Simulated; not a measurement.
# Ce10Ga6, a composed functional: a self-consistent calculation at fixed positions

Program: an electronic-structure code (development build), plane waves with its own PAW datasets. The cell matches entry 1524292 of the Crystallography Open Database, at 1.001 times its volume per atom.

## Input

Lengths are in Å, energies in eV and positions fractional. Keys for the starting density, mixing and convergence are left out.

```yaml
crystal:
  lattice:
    - [-6.2212425, 6.2212425, 2.78605643]
    - [6.2212425, -6.2212425, 2.78605643]
    - [6.2212425, 6.2212425, -2.78605643]
  atoms:
    - { symbol: Ce, position: [0.223, 0.074, 0.297] }
    - { symbol: Ce, position: [0.074, 0.777, 0.851] }
    - { symbol: Ce, position: [0.777, 0.926, 0.703] }
    - { symbol: Ce, position: [0.926, 0.223, 0.149] }
    - { symbol: Ce, position: [0.277, 0.574, 0.851] }
    - { symbol: Ce, position: [0.426, 0.277, 0.703] }
    - { symbol: Ce, position: [0.723, 0.426, 0.149] }
    - { symbol: Ce, position: [0.574, 0.723, 0.297] }
    - { symbol: Ga, position: [0.25, 0.25, 0.0] }
    - { symbol: Ga, position: [0.75, 0.75, 0.0] }
    - { symbol: Ga, position: [0.67, 0.17, 0.84] }
    - { symbol: Ga, position: [0.17, 0.33, 0.5] }
    - { symbol: Ga, position: [0.33, 0.83, 0.16] }
    - { symbol: Ga, position: [0.83, 0.67, 0.5] }
    - { symbol: Ce, position: [0.75, 0.25, 0.5] }
    - { symbol: Ce, position: [0.25, 0.75, 0.5] }
kpoints:
  mp_grid: { grid: [4, 4, 2], shift: [0.5, 0.5, 0.5] }
magnetization:
  spin_polarized: false
scf:
  occupations: { method: cold, width: 0.1592 }
  lower_state_search: "off"
hamiltonian:
  pseudopotentials: { kind: paw }
  xc: { exchange: rpw86, correlation: none }
basis:
  ecutwfc: 420
```

## Result

- Free energy: -88097.0678 eV per cell, -5506.0667 eV per atom (its zero depends on the PAW datasets)
- Energy extrapolated to zero smearing: -88096.9796 eV per cell
- Valence electrons: 198
- k-points at the start of the run: 10
- Spin: not polarised

Electrons near each atom are the smooth valence density's integral over a sphere (radii in Å: Ce 1.40, Ga 1.40). The spheres may overlap, only waves up to 11 Å⁻¹ are summed, and the values aren't ionic charges.

| Atom | Electrons |
|---|---|
| Ce 1 | 9.36 |
| Ce 2 | 9.36 |
| Ce 3 | 9.36 |
| Ce 4 | 9.36 |
| Ce 5 | 9.36 |
| Ce 6 | 9.36 |
| Ce 7 | 9.36 |
| Ce 8 | 9.36 |
| Ga 9 | 12.12 |
| Ga 10 | 12.12 |
| Ga 11 | 12.08 |
| Ga 12 | 12.08 |
| Ga 13 | 12.08 |
| Ga 14 | 12.08 |
| Ce 15 | 9.60 |
| Ce 16 | 9.60 |

Long-wave Fourier components of the smooth valence density, as its integral over the cell times exp(-iG·r), in electrons:

| h k l | d, Å | Re | Im |
|---|---|---|---|
| 0 0 1 | 8.798 | 4.80 | 0.00 |
| 1 -1 0 | 8.798 | 4.80 | 0.00 |
| 1 -1 1 | 6.221 | 4.24 | 0.00 |
| 1 -1 -1 | 6.221 | 4.24 | 0.00 |
| 0 0 2 | 4.399 | 15.7 | 0.00 |
| 2 -2 0 | 4.399 | 15.7 | 0.00 |
| 0 1 1 | 3.937 | 14.0 | 0.00 |
| 0 1 -2 | 3.937 | -14.0 | 0.00 |
| 1 0 1 | 3.937 | -14.0 | 0.00 |
| 1 0 -2 | 3.937 | 14.0 | 0.00 |
| 1 -2 0 | 3.937 | -14.0 | 0.00 |
| 1 -2 1 | 3.937 | 14.0 | 0.00 |
| 2 -1 0 | 3.937 | 14.0 | 0.00 |
| 2 -1 -1 | 3.937 | -14.0 | 0.00 |

This state isn't known to be the ground state.
